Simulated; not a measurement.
# Sr4F23Pb4, a composed functional: a self-consistent calculation at fixed positions

Program: an electronic-structure code (development build), plane waves with its own PAW datasets. The cell is a crystal's, with a point defect. It was generated, and needn't be a real material.

## Input

Lengths are in Å, energies in eV and positions fractional. Keys for the starting density, mixing and convergence are left out.

```yaml
crystal:
  lattice:
    - [10.523829, -0.042947, -0.045001]
    - [-0.021474, 5.2065, -0.063261]
    - [-0.038696, -0.108795, 8.898258]
  atoms:
    - { symbol: Sr, position: [0.004326, 0.988504, 0.012065] }
    - { symbol: Sr, position: [0.496538, 0.054115, 0.005346] }
    - { symbol: Sr, position: [0.008597, 0.977112, 0.507148] }
    - { symbol: Sr, position: [0.491425, 0.042727, 0.507659] }
    - { symbol: F, position: [0.097564, 0.195255, 0.260866] }
    - { symbol: F, position: [0.609819, 0.228848, 0.235526] }
    - { symbol: F, position: [0.4046, 0.176326, 0.752278] }
    - { symbol: F, position: [0.893061, 0.184736, 0.753429] }
    - { symbol: F, position: [0.407292, 0.812599, 0.261407] }
    - { symbol: F, position: [0.89872, 0.77685, 0.256922] }
    - { symbol: F, position: [0.085354, 0.805125, 0.736576] }
    - { symbol: F, position: [0.588195, 0.808868, 0.764576] }
    - { symbol: F, position: [0.900636, 0.813546, 0.769924] }
    - { symbol: F, position: [0.09718, 0.802282, 0.245732] }
    - { symbol: F, position: [0.618641, 0.800398, 0.251643] }
    - { symbol: F, position: [0.106849, 0.199516, 0.734302] }
    - { symbol: F, position: [0.624438, 0.237051, 0.73112] }
    - { symbol: F, position: [0.398478, 0.177575, 0.245123] }
    - { symbol: F, position: [0.913233, 0.197491, 0.24336] }
    - { symbol: F, position: [0.010347, 0.489606, 0.520158] }
    - { symbol: F, position: [0.499711, 0.501722, 0.496484] }
    - { symbol: F, position: [0.249715, 0.006423, 0.002477] }
    - { symbol: F, position: [0.737997, 0.974456, 0.992916] }
    - { symbol: F, position: [0.25419, 0.521861, 0.996935] }
    - { symbol: F, position: [0.745859, 0.517887, 0.007209] }
    - { symbol: F, position: [0.237547, 0.511674, 0.483854] }
    - { symbol: F, position: [0.77038, 0.513174, 0.503595] }
    - { symbol: Pb, position: [0.244997, 0.466149, 0.243732] }
    - { symbol: Pb, position: [0.753835, 0.521456, 0.260235] }
    - { symbol: Pb, position: [0.242185, 0.504025, 0.753462] }
    - { symbol: Pb, position: [0.7344, 0.495856, 0.752009] }
kpoints:
  mp_grid: { grid: [2, 4, 2], shift: [0.0, 0.0, 0.0] }
magnetization:
  spin_polarized: false
scf:
  occupations: { method: fermi_dirac }
  lower_state_search: "off"
hamiltonian:
  pseudopotentials: { kind: paw }
  xc: { exchange: { rpbe: 0.47, pbe: 0.53 }, correlation: pbesol }
basis:
  ecutwfc: 420
```

## Result

- Free energy: -80593.0968 eV per cell, -2599.7773 eV per atom (its zero depends on the PAW datasets)
- Energy extrapolated to zero smearing: -80592.9254 eV per cell
- Valence electrons: 257
- k-points at the start of the run: 12
- Spin: not polarised

Electrons near each atom are the smooth valence density's integral over a sphere (radii in Å: Sr 1.40, F 0.96, Pb 1.40). The spheres may overlap, only waves up to 11 Å⁻¹ are summed, and the values aren't ionic charges.

| Atom | Electrons |
|---|---|
| Sr 1 | 7.96 |
| Sr 2 | 7.96 |
| Sr 3 | 7.98 |
| Sr 4 | 7.97 |
| F 5 | 6.70 |
| F 6 | 6.67 |
| F 7 | 6.69 |
| F 8 | 6.62 |
| F 9 | 6.62 |
| F 10 | 6.71 |
| F 11 | 6.67 |
| F 12 | 6.66 |
| F 13 | 6.59 |
| F 14 | 6.67 |
| F 15 | 6.69 |
| F 16 | 6.69 |
| F 17 | 6.85 |
| F 18 | 6.67 |
| F 19 | 6.65 |
| F 20 | 6.63 |
| F 21 | 6.66 |
| F 22 | 6.66 |
| F 23 | 6.62 |
| F 24 | 6.69 |
| F 25 | 6.67 |
| F 26 | 6.67 |
| F 27 | 6.69 |
| Pb 28 | 11.87 |
| Pb 29 | 12.03 |
| Pb 30 | 11.89 |
| Pb 31 | 12.28 |

Long-wave Fourier components of the smooth valence density, as the integral over the cell of the density times exp(-iG·r), in electrons:

| h k l | d, Å | Re | Im |
|---|---|---|---|
| 1 0 0 | 10.523 | 7.56 | 3.94 |
| 0 0 1 | 8.896 | -0.18 | -6.87 |
| 1 0 -1 | 6.823 | 1.79 | -2.82 |
| 1 0 1 | 6.764 | -7.52 | 5.29 |
| 2 0 0 | 5.262 | -10.6 | -11.3 |
| 0 1 0 | 5.205 | -9.53 | -6.59 |
| 1 -1 0 | 4.681 | 8.99 | -11.7 |
| 1 1 0 | 4.650 | -6.01 | 7.86 |
| 2 0 -1 | 4.546 | -33.9 | 1.74 |
| 0 1 -1 | 4.541 | 20.5 | 2.19 |
| 2 0 1 | 4.511 | -19.0 | -0.12 |
| 0 0 2 | 4.448 | -57.2 | -2.38 |
| 0 1 1 | 4.446 | 31.7 | 0.44 |
| 1 -1 1 | 4.174 | 4.33 | 1.08 |

This state isn't known to be the ground state.
